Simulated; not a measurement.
# Bi4Sm2Ir2, PBE: a self-consistent calculation at fixed positions

Program: an electronic-structure code (development build), plane waves with its own PAW datasets. The cell is a known structure type with other elements put in, then strained and with its atoms displaced. It was generated, and needn't be a real material.

## Input

Lengths are in Å, energies in eV and positions fractional. Keys for the starting density, mixing and convergence are left out.

```yaml
crystal:
  lattice:
    - [4.513832, 0.035684, -0.007786]
    - [0.035684, 4.677248, -0.013932]
    - [-0.016502, -0.029527, 9.723773]
  atoms:
    - { symbol: Bi, position: [0.237678, 0.223024, 0.823307] }
    - { symbol: Bi, position: [0.773567, 0.820749, 0.184246] }
    - { symbol: Sm, position: [0.774585, 0.728907, 0.765809] }
    - { symbol: Sm, position: [0.233345, 0.271563, 0.244625] }
    - { symbol: Bi, position: [0.744781, 0.262687, 0.508811] }
    - { symbol: Bi, position: [0.297478, 0.749041, 0.50116] }
    - { symbol: Ir, position: [0.744985, 0.260735, 0.01137] }
    - { symbol: Ir, position: [0.224565, 0.779635, 0.980975] }
kpoints:
  mp_grid: { grid: [4, 4, 2], shift: [0.5, 0.0, 0.5] }
magnetization:
  spin_polarized: false
scf:
  occupations: { method: fermi_dirac }
  lower_state_search: "off"
hamiltonian:
  pseudopotentials: { kind: paw }
  xc: pbe
basis:
  ecutwfc: 420
```

## Result

- Free energy: -89939.5460 eV per cell, -11242.4432 eV per atom (its zero depends on the PAW datasets)
- Energy extrapolated to zero smearing: -89938.7342 eV per cell
- Valence electrons: 126
- k-points at the start of the run: 16
- Spin: not polarised

Electrons near each atom are the smooth valence density's integral over a sphere (radii in Å: Bi 1.40, Sm 1.40, Ir 1.40). The spheres may overlap, only waves up to 11 Å⁻¹ are summed, and the values aren't ionic charges.

| Atom | Electrons |
|---|---|
| Bi 1 | 12.99 |
| Bi 2 | 12.95 |
| Sm 3 | 13.74 |
| Sm 4 | 13.72 |
| Bi 5 | 12.90 |
| Bi 6 | 12.90 |
| Ir 7 | 15.79 |
| Ir 8 | 15.84 |

Long-wave Fourier components of the smooth valence density, as its integral over the cell times exp(-iG·r), in electrons:

| h k l | d, Å | Re | Im |
|---|---|---|---|
| 0 0 1 | 9.724 | 18.0 | 1.30 |
| 0 0 2 | 4.862 | 11.0 | 2.16 |
| 0 1 0 | 4.677 | 4.13 | -1.07 |
| 1 0 0 | 4.513 | 3.65 | 0.50 |
| 0 1 -1 | 4.224 | 11.1 | 1.89 |
| 0 1 1 | 4.205 | -1.44 | -2.60 |
| 1 0 -1 | 4.099 | 7.59 | -0.06 |
| 1 0 1 | 4.089 | 4.75 | 0.12 |
| 0 1 -2 | 3.381 | -5.64 | 0.83 |
| 0 1 2 | 3.361 | 4.76 | -1.36 |
| 1 0 -2 | 3.313 | -20.9 | -0.07 |
| 1 0 2 | 3.302 | 10.5 | 0.68 |
| 1 1 0 | 3.273 | 4.31 | -0.39 |
| 0 0 3 | 3.241 | -16.7 | 4.64 |

This state isn't known to be the ground state.
